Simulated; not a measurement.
# Be10, RPBE: a self-consistent calculation at fixed positions

Program: an electronic-structure code (development build), plane waves with its own PAW datasets. The cell is a slab in vacuum. It was generated, and needn't be a real material.

## Input

Lengths are in Å, energies in eV and positions fractional. Keys for the starting density, mixing and convergence are left out.

```yaml
crystal:
  lattice:
    - [2.240169, 0.0, 0.0]
    - [-1.108781, 1.941462, 0.0]
    - [0.0, 0.0, 32.74767226]
  atoms:
    - { symbol: Be, position: [0.382818, 0.724994, 0.31896864] }
    - { symbol: Be, position: [0.367661, 0.668926, 0.40944009] }
    - { symbol: Be, position: [0.277307, 0.642474, 0.52729169] }
    - { symbol: Be, position: [0.398439, 0.748381, 0.63731338] }
    - { symbol: Be, position: [0.339404, 0.661338, 0.74043957] }
    - { symbol: Be, position: [0.675087, 0.380737, 0.25956043] }
    - { symbol: Be, position: [0.723894, 0.412049, 0.37150862] }
    - { symbol: Be, position: [0.740966, 0.414958, 0.47616931] }
    - { symbol: Be, position: [0.654814, 0.168422, 0.57355107] }
    - { symbol: Be, position: [0.717361, 0.349367, 0.68651082] }
kpoints:
  mp_grid: { grid: [9, 9, 1], shift: [0.0, 0.0, 0.0] }
magnetization:
  spin_polarized: false
scf:
  occupations: { method: fermi_dirac, width: 0.0158 }
  lower_state_search: "off"
hamiltonian:
  pseudopotentials: { kind: paw }
  xc: rpbe
efield:
  axis: 3
  dipole_correction: true
basis:
  ecutwfc: 420
```

## Result

- Free energy: -933.4170 eV per cell, -93.3417 eV per atom (its zero depends on the PAW datasets)
- Energy extrapolated to zero smearing: -933.4156 eV per cell
- Valence electrons: 20
- k-points at the start of the run: 41
- Spin: not polarised

Electrons near each atom are the smooth valence density's integral over a sphere (radii in Å: Be 1.31). The spheres may overlap, only waves up to 11 Å⁻¹ are summed, and the values aren't ionic charges.

| Atom | Electrons |
|---|---|
| Be 1 | 2.39 |
| Be 2 | 2.80 |
| Be 3 | 2.78 |
| Be 4 | 2.42 |
| Be 5 | 2.14 |
| Be 6 | 2.03 |
| Be 7 | 3.06 |
| Be 8 | 2.33 |
| Be 9 | 2.51 |
| Be 10 | 2.60 |

Long-wave Fourier components of the smooth valence density, as its integral over the cell times exp(-iG·r), in electrons:

| h k l | d, Å | Re | Im |
|---|---|---|---|
| 0 0 1 | 32.748 | -11.8 | -0.04 |
| 0 0 2 | 16.374 | -1.18 | 0.25 |
| 0 0 3 | 10.916 | 3.74 | -0.34 |
| 0 0 4 | 8.187 | 0.80 | -0.07 |
| 0 0 5 | 6.550 | -1.69 | 0.87 |
| 0 0 6 | 5.458 | -0.59 | -1.48 |
| 0 0 7 | 4.678 | 0.34 | 1.41 |
| 0 0 8 | 4.093 | 1.29 | -0.80 |
| 0 0 9 | 3.639 | -0.71 | 0.07 |
| 0 0 10 | 3.275 | -0.61 | 0.48 |
| 0 0 11 | 2.977 | 0.19 | -0.85 |
| 0 0 12 | 2.729 | 0.63 | 0.98 |
| 0 0 13 | 2.519 | -0.10 | -0.76 |
| 0 0 14 | 2.339 | -0.68 | 0.28 |

This state isn't known to be the ground state.
